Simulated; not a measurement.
# O2Se2La2Cu2, PBE: a self-consistent calculation at fixed positions

Program: an electronic-structure code (development build), plane waves with its own PAW datasets. The cell is a known structure type with other elements put in, at an estimated volume. It was generated, and needn't be a real material.

## Input

Lengths are in Å, energies in eV and positions fractional. Keys for the starting density, mixing and convergence are left out.

```yaml
crystal:
  lattice:
    - [4.08254497, 0.0, 0.0]
    - [0.0, 4.08254497, 0.0]
    - [0.0, 0.0, 8.7013545]
  atoms:
    - { symbol: O, position: [0.25, 0.75, 0.0] }
    - { symbol: O, position: [0.75, 0.25, 0.0] }
    - { symbol: Se, position: [0.25, 0.25, 0.661] }
    - { symbol: Se, position: [0.75, 0.75, 0.339] }
    - { symbol: La, position: [0.25, 0.25, 0.1478] }
    - { symbol: La, position: [0.75, 0.75, 0.8522] }
    - { symbol: Cu, position: [0.25, 0.75, 0.5], spin: 1, spin_axis: [0.47231, 0.83775, -0.27405] }
    - { symbol: Cu, position: [0.75, 0.25, 0.5], spin: 1, spin_axis: [-0.43192, -0.79621, 0.42367] }
kpoints:
  mp_grid: { grid: [5, 5, 2], shift: [0.0, 0.0, 0.0] }
magnetization:
  noncollinear: true
  spin_orbit: false
scf:
  occupations: { method: fermi_dirac }
hamiltonian:
  pseudopotentials: { kind: paw }
  xc: pbe
basis:
  ecutwfc: 420
```

## Result

- Free energy: -37834.5543 eV per cell, -4729.3193 eV per atom (its zero depends on the PAW datasets)
- Energy extrapolated to zero smearing: -37834.5542 eV per cell
- Valence electrons: 104
- k-points at the start of the run: 12
- Spin: spinor wavefunctions, with every site's spin moment under 0.01 μB

Electrons near each atom are the smooth valence density's integral over a sphere (radii in Å: O 0.95, Se 1.40, La 1.40, Cu 1.40). The spheres may overlap, only waves up to 11 Å⁻¹ are summed, and the values aren't ionic charges.

| Atom | Electrons |
|---|---|
| O 1 | 5.69 |
| O 2 | 5.69 |
| Se 3 | 15.17 |
| Se 4 | 15.17 |
| La 5 | 8.26 |
| La 6 | 8.26 |
| Cu 7 | 18.56 |
| Cu 8 | 18.56 |

Long-wave Fourier components of the smooth valence density, as its integral over the cell times exp(-iG·r), in electrons:

| h k l | d, Å | Re | Im |
|---|---|---|---|
| 0 0 1 | 8.701 | -29.6 | 0.00 |
| 0 0 2 | 4.351 | 28.7 | 0.00 |
| 0 1 1 | 3.696 | 12.1 | 0.00 |
| 0 1 -1 | 3.696 | -12.1 | 0.00 |
| 1 0 1 | 3.696 | 12.1 | 0.00 |
| 1 0 -1 | 3.696 | -12.1 | 0.00 |
| 0 1 2 | 2.977 | -27.1 | 0.00 |
| 0 1 -2 | 2.977 | 27.1 | 0.00 |
| 1 0 2 | 2.977 | -27.1 | 0.00 |
| 1 0 -2 | 2.977 | 27.1 | 0.00 |
| 0 0 3 | 2.901 | -5.75 | 0.00 |
| 1 1 0 | 2.887 | 8.74 | 0.00 |
| 1 -1 0 | 2.887 | -8.74 | 0.00 |
| 1 1 1 | 2.740 | -12.6 | 0.00 |

This state isn't known to be the ground state.
